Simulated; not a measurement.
# Zr2Ni4, LDA: a self-consistent calculation at fixed positions

Program: an electronic-structure code (development build), plane waves with its own PAW datasets. The cell is a known structure type with other elements put in, at an estimated volume. It was generated, and needn't be a real material.

## Input

Lengths are in Å, energies in eV and positions fractional. Keys for the starting density, mixing and convergence are left out.

```yaml
crystal:
  lattice:
    - [0.0, 3.55754951, 3.55754951]
    - [3.55754951, 0.0, 3.55754951]
    - [3.55754951, 3.55754951, 0.0]
  atoms:
    - { symbol: Zr, position: [0.0, 0.0, 0.0] }
    - { symbol: Zr, position: [0.25, 0.25, 0.25] }
    - { symbol: Ni, position: [0.625, 0.625, 0.625], spin: 2, spin_axis: [0.70711, 0.70711, 0.0] }
    - { symbol: Ni, position: [0.125, 0.625, 0.625], spin: 2, spin_axis: [0.70711, 0.70711, 0.0] }
    - { symbol: Ni, position: [0.625, 0.625, 0.125], spin: 2, spin_axis: [0.70711, 0.70711, 0.0] }
    - { symbol: Ni, position: [0.625, 0.125, 0.625], spin: 2, spin_axis: [0.70711, 0.70711, 0.0] }
kpoints:
  mp_grid: { grid: [5, 5, 5], shift: [0.0, 0.0, 0.0] }
magnetization:
  noncollinear: true
  spin_orbit: false
scf:
  occupations: { method: fermi_dirac }
hamiltonian:
  pseudopotentials: { kind: paw }
  xc: lda
basis:
  ecutwfc: 420
```

## Result

- Free energy: -31250.5251 eV per cell, -5208.4208 eV per atom (its zero depends on the PAW datasets)
- Energy extrapolated to zero smearing: -31250.4217 eV per cell
- Valence electrons: 96
- k-points at the start of the run: 10
- Spin: spinor wavefunctions, with every site's spin moment under 0.01 μB

Electrons near each atom are the smooth valence density's integral over a sphere (radii in Å: Zr 1.40, Ni 1.38). The spheres may overlap, only waves up to 11 Å⁻¹ are summed, and the values aren't ionic charges.

| Atom | Electrons |
|---|---|
| Zr 1 | 9.97 |
| Zr 2 | 9.97 |
| Ni 3 | 17.82 |
| Ni 4 | 17.82 |
| Ni 5 | 17.82 |
| Ni 6 | 17.82 |

Long-wave Fourier components of the smooth valence density, as its integral over the cell times exp(-iG·r), in electrons:

| h k l | d, Å | Re | Im |
|---|---|---|---|
| 0 0 1 | 4.108 | -13.8 | 13.8 |
| 0 1 0 | 4.108 | -13.8 | 13.8 |
| 1 0 0 | 4.108 | -13.8 | 13.8 |
| 1 1 1 | 4.108 | -13.8 | -13.8 |
| 0 1 -1 | 2.516 | 9.27 | 0.00 |
| 1 0 -1 | 2.516 | 9.27 | 0.00 |
| 1 1 2 | 2.516 | 9.27 | 0.00 |
| 1 2 1 | 2.516 | 9.27 | 0.00 |
| 1 -1 0 | 2.516 | 9.27 | 0.00 |
| 2 1 1 | 2.516 | 9.27 | 0.00 |
| 0 1 2 | 2.145 | 19.2 | 19.2 |
| 0 2 1 | 2.145 | 19.2 | 19.2 |
| 1 0 2 | 2.145 | 19.2 | 19.2 |
| 1 1 -1 | 2.145 | 19.2 | -19.2 |

This state isn't known to be the ground state.
